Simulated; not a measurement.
# Sr2Ga2H2Si2, PBE: a self-consistent calculation at fixed positions

Program: an electronic-structure code (development build), plane waves with its own PAW datasets. The cell is disordered. It was generated, and needn't be a real material.

## Input

Lengths are in Å, energies in eV and positions fractional. Keys for the starting density, mixing and convergence are left out.

```yaml
crystal:
  lattice:
    - [5.686176, 0.252143, 0.433327]
    - [0.673618, 5.855539, -0.112449]
    - [-0.347893, -0.286114, 5.168941]
  atoms:
    - { symbol: Sr, position: [0.882093, 0.231587, 0.804125] }
    - { symbol: Sr, position: [0.688271, 0.646644, 0.348068] }
    - { symbol: Ga, position: [0.16746, 0.738977, 0.599354] }
    - { symbol: Ga, position: [0.243454, 0.915201, 0.111386] }
    - { symbol: H, position: [0.761141, 0.046287, 0.231185] }
    - { symbol: H, position: [0.523279, 0.170475, 0.170067] }
    - { symbol: Si, position: [0.412202, 0.0707, 0.67694] }
    - { symbol: Si, position: [0.20319, 0.330321, 0.350016] }
kpoints:
  mp_grid: { grid: [3, 3, 4], shift: [0.5, 0.5, 0.5] }
magnetization:
  spin_polarized: false
scf:
  occupations: { method: fermi_dirac }
  lower_state_search: "off"
hamiltonian:
  pseudopotentials: { kind: paw }
  xc: pbe
basis:
  ecutwfc: 420
```

## Result

- Free energy: -15956.0433 eV per cell, -1994.5054 eV per atom (its zero depends on the PAW datasets)
- Energy extrapolated to zero smearing: -15955.9810 eV per cell
- Valence electrons: 56
- k-points at the start of the run: 18
- Spin: not polarised

Electrons near each atom are the smooth valence density's integral over a sphere (radii in Å: Sr 1.40, Ga 1.40, H 0.66, Si 1.40). The spheres may overlap, only waves up to 11 Å⁻¹ are summed, and the values aren't ionic charges.

| Atom | Electrons |
|---|---|
| Sr 1 | 8.10 |
| Sr 2 | 8.10 |
| Ga 3 | 11.94 |
| Ga 4 | 11.87 |
| H 5 | 0.56 |
| H 6 | 0.52 |
| Si 7 | 3.18 |
| Si 8 | 3.18 |

Long-wave Fourier components of the smooth valence density, as its integral over the cell times exp(-iG·r), in electrons:

| h k l | d, Å | Re | Im |
|---|---|---|---|
| 0 1 0 | 5.803 | 8.04 | 11.1 |
| 1 0 0 | 5.637 | 6.57 | -12.5 |
| 0 0 1 | 5.170 | -4.58 | -1.14 |
| 1 1 0 | 4.404 | 11.9 | -11.0 |
| 0 1 -1 | 4.031 | 4.30 | -7.12 |
| 1 0 1 | 3.848 | -1.34 | 6.51 |
| 1 0 -1 | 3.774 | -0.72 | -8.18 |
| 1 -1 0 | 3.759 | -12.0 | -9.86 |
| 0 1 1 | 3.709 | 14.7 | -9.34 |
| 1 1 -1 | 3.435 | 9.12 | -15.8 |
| 1 1 1 | 3.276 | -5.42 | -1.83 |
| 1 -1 1 | 3.142 | -6.34 | -10.4 |
| 1 -1 -1 | 2.948 | 5.19 | 7.38 |
| 0 2 0 | 2.901 | -9.79 | 0.46 |

This state isn't known to be the ground state.
